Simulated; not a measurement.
# Pb2Te2Au8, r2SCAN: a self-consistent calculation at fixed positions

Program: an electronic-structure code (development build), plane waves with its own PAW datasets. The cell is a known structure type with other elements put in, at an estimated volume. It was generated, and needn't be a real material.

## Input

Lengths are in Å, energies in eV and positions fractional. Keys for the starting density, mixing and convergence are left out.

```yaml
crystal:
  lattice:
    - [0.0, 5.62857, 0.0]
    - [6.160014, 0.0, 0.0]
    - [-1.937056, 2.814285, -6.755365]
  atoms:
    - { symbol: Pb, position: [0.74139, 0.25, 0.0] }
    - { symbol: Pb, position: [0.25861, 0.75, 0.0] }
    - { symbol: Te, position: [0.0, 0.5, 0.5] }
    - { symbol: Te, position: [0.5, 0.0, 0.5] }
    - { symbol: Au, position: [0.0144, 0.4392, 0.2068] }
    - { symbol: Au, position: [0.2212, 0.0608, 0.7932] }
    - { symbol: Au, position: [0.9856, 0.5608, 0.7932] }
    - { symbol: Au, position: [0.7788, 0.9392, 0.2068] }
    - { symbol: Au, position: [0.7476, 0.8255, 0.6056] }
    - { symbol: Au, position: [0.3532, 0.6745, 0.3944] }
    - { symbol: Au, position: [0.2524, 0.1745, 0.3944] }
    - { symbol: Au, position: [0.6468, 0.3255, 0.6056] }
kpoints:
  mp_grid: { grid: [4, 3, 3], shift: [0.0, 0.0, 0.5] }
magnetization:
  spin_polarized: false
scf:
  occupations: { method: fermi_dirac }
  lower_state_search: "off"
hamiltonian:
  pseudopotentials: { kind: paw }
  xc: r2scan
basis:
  ecutwfc: 500
```

## Result

- Free energy: -143112.2284 eV per cell, -11926.0190 eV per atom (its zero depends on the PAW datasets)
- Energy extrapolated to zero smearing: -143112.1741 eV per cell
- Valence electrons: 212
- k-points at the start of the run: 19
- Spin: not polarised

Electrons near each atom are the smooth valence density's integral over a sphere (radii in Å: Pb 1.40, Te 1.40, Au 1.40). The spheres may overlap, only waves up to 11 Å⁻¹ are summed, and the values aren't ionic charges.

| Atom | Electrons |
|---|---|
| Pb 1 | 12.19 |
| Pb 2 | 12.19 |
| Te 3 | 16.63 |
| Te 4 | 16.63 |
| Au 5 | 18.43 |
| Au 6 | 18.43 |
| Au 7 | 18.43 |
| Au 8 | 18.43 |
| Au 9 | 18.54 |
| Au 10 | 18.54 |
| Au 11 | 18.54 |
| Au 12 | 18.54 |

Long-wave Fourier components of the smooth valence density, as its integral over the cell times exp(-iG·r), in electrons:

| h k l | d, Å | Re | Im |
|---|---|---|---|
| 0 0 1 | 6.755 | -39.5 | 0.00 |
| 1 0 0 | 5.196 | 16.6 | 0.00 |
| 1 0 1 | 5.196 | 16.6 | 0.00 |
| 1 1 0 | 4.128 | -34.9 | 0.00 |
| 1 -1 1 | 4.128 | 34.9 | 0.00 |
| 1 1 1 | 3.715 | 37.4 | 0.00 |
| 1 -1 0 | 3.715 | -37.4 | 0.00 |
| 1 0 2 | 3.517 | 26.6 | 0.00 |
| 1 0 -1 | 3.517 | 26.6 | 0.00 |
| 0 0 2 | 3.378 | 5.56 | 0.00 |
| 1 1 -1 | 3.357 | 19.9 | 0.00 |
| 1 -1 2 | 3.357 | -19.9 | 0.00 |
| 0 2 -1 | 3.037 | -11.0 | 0.00 |
| 0 2 0 | 2.961 | 10.1 | 0.00 |

This state isn't known to be the ground state.
